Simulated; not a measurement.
# YRh, r2SCAN: a self-consistent calculation at fixed positions

Program: an electronic-structure code (development build), plane waves with its own PAW datasets. The cell matches entry 2310893 of the Crystallography Open Database, at 1.011 times its volume per atom.

## Input

Lengths are in Å, energies in eV and positions fractional. Keys for the starting density, mixing and convergence are left out.

```yaml
crystal:
  lattice:
    - [3.41962668, 0.0, 0.0]
    - [0.0, 3.41962668, 0.0]
    - [0.0, 0.0, 3.41962668]
  atoms:
    - { symbol: "Y", position: [0.5, 0.5, 0.5] }
    - { symbol: Rh, position: [0.0, 0.0, 0.0] }
kpoints:
  mp_grid: { grid: [5, 5, 5], shift: [0.5, 0.5, 0.5] }
magnetization:
  spin_polarized: false
scf:
  occupations: { method: gaussian, width: 0.2766 }
  lower_state_search: "off"
hamiltonian:
  pseudopotentials: { kind: paw }
  xc: r2scan
basis:
  ecutwfc: 500
```

## Result

- Free energy: -10276.6248 eV per cell, -5138.3124 eV per atom (its zero depends on the PAW datasets)
- Energy extrapolated to zero smearing: -10276.5774 eV per cell
- Valence electrons: 28
- k-points at the start of the run: 10
- Spin: not polarised

Electrons near each atom are the smooth valence density's integral over a sphere (radii in Å: Y 1.40, Rh 1.40). The spheres may overlap, only waves up to 11 Å⁻¹ are summed, and the values aren't ionic charges.

| Atom | Electrons |
|---|---|
| Y 1 | 8.98 |
| Rh 2 | 16.27 |

Long-wave Fourier components of the smooth valence density, as its integral over the cell times exp(-iG·r), in electrons:

| h k l | d, Å | Re | Im |
|---|---|---|---|
| 0 0 1 | 3.420 | 5.88 | 0.00 |
| 0 1 0 | 3.420 | 5.88 | 0.00 |
| 1 0 0 | 3.420 | 5.88 | 0.00 |
| 0 1 1 | 2.418 | 12.6 | 0.00 |
| 0 1 -1 | 2.418 | 12.6 | 0.00 |
| 1 0 1 | 2.418 | 12.6 | 0.00 |
| 1 0 -1 | 2.418 | 12.6 | 0.00 |
| 1 1 0 | 2.418 | 12.6 | 0.00 |
| 1 -1 0 | 2.418 | 12.6 | 0.00 |
| 1 1 1 | 1.974 | 3.66 | 0.00 |
| 1 1 -1 | 1.974 | 3.66 | 0.00 |
| 1 -1 1 | 1.974 | 3.66 | 0.00 |
| 1 -1 -1 | 1.974 | 3.66 | 0.00 |
| 0 0 2 | 1.710 | 6.95 | 0.00 |

This state isn't known to be the ground state.
